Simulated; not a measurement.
# Se4Hg3Ta, a composed functional: a self-consistent calculation at fixed positions

Program: an electronic-structure code (development build), plane waves with its own PAW datasets. The cell is a known structure type with other elements put in, at an estimated volume. It was generated, and needn't be a real material.

## Input

Lengths are in Å, energies in eV and positions fractional. Keys for the starting density, mixing and convergence are left out.

```yaml
crystal:
  lattice:
    - [-3.95541, 3.95541, 3.95541]
    - [3.95541, -3.95541, 3.95541]
    - [3.95541, 3.95541, -3.95541]
  atoms:
    - { symbol: Se, position: [0.36, 0.36, 0.36] }
    - { symbol: Se, position: [0.64, 0.0, 0.0] }
    - { symbol: Se, position: [0.0, 0.0, 0.64] }
    - { symbol: Se, position: [0.0, 0.64, 0.0] }
    - { symbol: Hg, position: [0.0, 0.5, 0.5] }
    - { symbol: Hg, position: [0.5, 0.0, 0.5] }
    - { symbol: Hg, position: [0.5, 0.5, 0.0] }
    - { symbol: Ta, position: [0.0, 0.0, 0.0] }
kpoints:
  mp_grid: { grid: [3, 3, 3], shift: [0.5, 0.5, 0.5] }
magnetization:
  spin_polarized: false
scf:
  occupations: { method: fermi_dirac }
  lower_state_search: "off"
hamiltonian:
  pseudopotentials: { kind: paw }
  xc:
    exchange: { pbe: { weight: 1.0, kappa: 1.047, mu: 0.1033 } }
    correlation: pbesol
total_charge: -1
basis:
  ecutwfc: 420
```

## Result

- Free energy: -72327.1574 eV per cell, -9040.8947 eV per atom (its zero depends on the PAW datasets)
- Energy extrapolated to zero smearing: -72327.0288 eV per cell
- Valence electrons: 138
- k-points at the start of the run: 4
- Spin: not polarised

Electrons near each atom are the smooth valence density's integral over a sphere (radii in Å: Se 1.40, Hg 1.40, Ta 1.40). The spheres may overlap, only waves up to 11 Å⁻¹ are summed, and the values aren't ionic charges.

| Atom | Electrons |
|---|---|
| Se 1 | 14.93 |
| Se 2 | 14.93 |
| Se 3 | 14.93 |
| Se 4 | 14.93 |
| Hg 5 | 18.46 |
| Hg 6 | 18.46 |
| Hg 7 | 18.46 |
| Ta 8 | 11.23 |

Long-wave Fourier components of the smooth valence density, as its integral over the cell times exp(-iG·r), in electrons:

| h k l | d, Å | Re | Im |
|---|---|---|---|
| 0 0 1 | 5.594 | 3.32 | 0.00 |
| 0 1 0 | 5.594 | 3.32 | 0.00 |
| 0 1 -1 | 5.594 | 3.32 | 0.00 |
| 1 0 0 | 5.594 | 3.32 | 0.00 |
| 1 0 -1 | 5.594 | 3.32 | 0.00 |
| 1 -1 0 | 5.594 | 3.32 | 0.00 |
| 1 1 -1 | 3.955 | 21.5 | 0.00 |
| 1 -1 1 | 3.955 | 21.5 | 0.00 |
| 1 -1 -1 | 3.955 | 21.5 | 0.00 |
| 0 1 1 | 3.230 | -11.5 | 28.8 |
| 0 1 -2 | 3.230 | -11.5 | 28.8 |
| 0 2 -1 | 3.230 | -11.5 | -28.8 |
| 1 0 1 | 3.230 | -11.5 | 28.8 |
| 1 0 -2 | 3.230 | -11.5 | 28.8 |

This state isn't known to be the ground state.
